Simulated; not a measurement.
# RhLiO2, r2SCAN with spin-orbit coupling: a self-consistent calculation at fixed positions

Program: an electronic-structure code (development build), plane waves with its own PAW datasets. The cell is strained, with displaced atoms. It was generated, and needn't be a real material.

## Input

Lengths are in Å, energies in eV and positions fractional. Keys for the starting density, mixing and convergence are left out.

```yaml
crystal:
  lattice:
    - [3.039144, 0.026778, -0.000456]
    - [-1.496381, 2.593173, 0.037548]
    - [-1.512561, 0.923481, 4.843771]
  atoms:
    - { symbol: Rh, position: [0.99934, 0.986996, 0.987353], spin: 1, spin_axis: [-0.29326, 0.17905, 0.93912] }
    - { symbol: Li, position: [0.464039, 0.466358, 0.479962] }
    - { symbol: O, position: [0.251168, 0.745496, 0.758555] }
    - { symbol: O, position: [0.766785, 0.263582, 0.258608] }
kpoints:
  mp_grid: { grid: [7, 7, 4], shift: [0.5, 0.0, 0.0] }
magnetization:
  noncollinear: true
  spin_orbit: true
scf:
  occupations: { method: fermi_dirac }
hamiltonian:
  pseudopotentials: { kind: paw_fr }
  xc: r2scan
basis:
  ecutwfc: 500
```

## Result

- Free energy: -7750.8348 eV per cell, -1937.7087 eV per atom (its zero depends on the PAW datasets)
- Energy extrapolated to zero smearing: -7750.8347 eV per cell
- Valence electrons: 32
- k-points at the start of the run: 196
- Spin: spinor wavefunctions, with every site's spin moment under 0.01 μB

Electrons near each atom are the smooth valence density's integral over a sphere (radii in Å: Rh 1.40, Li 1.40, O 0.95). The spheres may overlap, only waves up to 11 Å⁻¹ are summed, and the values aren't ionic charges.

| Atom | Electrons |
|---|---|
| Rh 1 | 16.40 |
| Li 2 | 3.36 |
| O 3 | 5.69 |
| O 4 | 5.67 |

Long-wave Fourier components of the smooth valence density, as the integral over the cell of the density times exp(-iG·r), in electrons:

| h k l | d, Å | Re | Im |
|---|---|---|---|
| 0 0 1 | 4.830 | 11.5 | 0.76 |
| 1 0 0 | 2.609 | 8.09 | -0.37 |
| 1 -1 -1 | 2.571 | 7.48 | -1.25 |
| 0 1 0 | 2.552 | 7.02 | 0.36 |
| 0 1 1 | 2.474 | 2.66 | 2.65 |
| 1 0 -1 | 2.474 | 2.82 | -0.48 |
| 1 -1 0 | 2.440 | 2.78 | -0.44 |
| 0 0 2 | 2.415 | 2.69 | 2.63 |
| 1 0 1 | 2.151 | 15.4 | 0.45 |
| 1 -1 -2 | 2.130 | 15.1 | -1.58 |
| 0 1 -1 | 2.087 | 15.0 | 0.30 |
| 0 1 2 | 1.965 | 5.43 | 0.85 |
| 1 0 -2 | 1.940 | 4.65 | -0.98 |
| 1 -1 1 | 1.923 | 4.89 | -0.19 |

This state isn't known to be the ground state.
